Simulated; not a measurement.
# Hg3Sr3O6, a composed functional: a self-consistent calculation at fixed positions

Program: an electronic-structure code (development build), plane waves with its own PAW datasets. The cell is strained, with displaced atoms. It was generated, and needn't be a real material.

## Input

Lengths are in Å, energies in eV and positions fractional. Keys for the starting density, mixing and convergence are left out.

```yaml
crystal:
  lattice:
    - [3.872329, -0.053571, -0.021263]
    - [-1.982559, 3.365699, 0.009951]
    - [-0.105343, -0.00389, 18.795855]
  atoms:
    - { symbol: Hg, position: [0.373485, 0.010083, 0.665691] }
    - { symbol: Hg, position: [0.001165, 0.376561, 0.334559] }
    - { symbol: Hg, position: [0.625372, 0.63606, 0.001104] }
    - { symbol: Sr, position: [0.364726, 0.00395, 0.166904] }
    - { symbol: Sr, position: [0.990364, 0.362587, 0.831323] }
    - { symbol: Sr, position: [0.63257, 0.62844, 0.499713] }
    - { symbol: O, position: [0.631243, 0.627093, 0.104169] }
    - { symbol: O, position: [0.3722, 0.000907, 0.769171] }
    - { symbol: O, position: [0.00425, 0.371399, 0.436258] }
    - { symbol: O, position: [0.629977, 0.641724, 0.896599] }
    - { symbol: O, position: [0.00707, 0.375479, 0.22835] }
    - { symbol: O, position: [0.371291, 0.998625, 0.563598] }
kpoints:
  mp_grid: { grid: [5, 5, 1], shift: [0.5, 0.5, 0.0] }
magnetization:
  spin_polarized: false
scf:
  occupations: { method: fermi_dirac }
  lower_state_search: "off"
hamiltonian:
  pseudopotentials: { kind: paw }
  xc: { exchange: { slater: 0.29, pbe: 0.71 }, correlation: pbesol }
basis:
  ecutwfc: 420
```

## Result

- Free energy: -55065.4560 eV per cell, -4588.7880 eV per atom (its zero depends on the PAW datasets)
- Energy extrapolated to zero smearing: -55065.4560 eV per cell
- Valence electrons: 126
- k-points at the start of the run: 13
- Spin: not polarised

Electrons near each atom are the smooth valence density's integral over a sphere (radii in Å: Hg 1.40, Sr 1.40, O 0.95). The spheres may overlap, only waves up to 11 Å⁻¹ are summed, and the values aren't ionic charges.

| Atom | Electrons |
|---|---|
| Hg 1 | 18.94 |
| Hg 2 | 18.89 |
| Hg 3 | 18.88 |
| Sr 4 | 8.15 |
| Sr 5 | 8.14 |
| Sr 6 | 8.13 |
| O 7 | 5.65 |
| O 8 | 5.65 |
| O 9 | 5.67 |
| O 10 | 5.63 |
| O 11 | 5.62 |
| O 12 | 5.66 |

Long-wave Fourier components of the smooth valence density, as the integral over the cell of the density times exp(-iG·r), in electrons:

| h k l | d, Å | Re | Im |
|---|---|---|---|
| 0 0 1 | 18.795 | -0.32 | -0.10 |
| 0 0 2 | 9.398 | 0.14 | -0.49 |
| 0 0 3 | 6.265 | 15.9 | -0.81 |
| 0 0 4 | 4.699 | -0.64 | -0.09 |
| 0 0 5 | 3.759 | 1.42 | 0.05 |
| 1 -1 0 | 3.390 | -10.4 | 0.22 |
| 1 -1 -1 | 3.341 | 7.31 | 1.23 |
| 0 1 0 | 3.338 | -10.3 | -0.12 |
| 1 -1 1 | 3.330 | 46.4 | 1.48 |
| 1 0 0 | 3.309 | -10.8 | -0.16 |
| 0 1 -1 | 3.287 | -3.68 | -5.96 |
| 0 1 1 | 3.286 | -21.1 | 41.6 |
| 1 0 -1 | 3.264 | -22.4 | 40.1 |
| 1 0 1 | 3.254 | -4.33 | -6.06 |

This state isn't known to be the ground state.
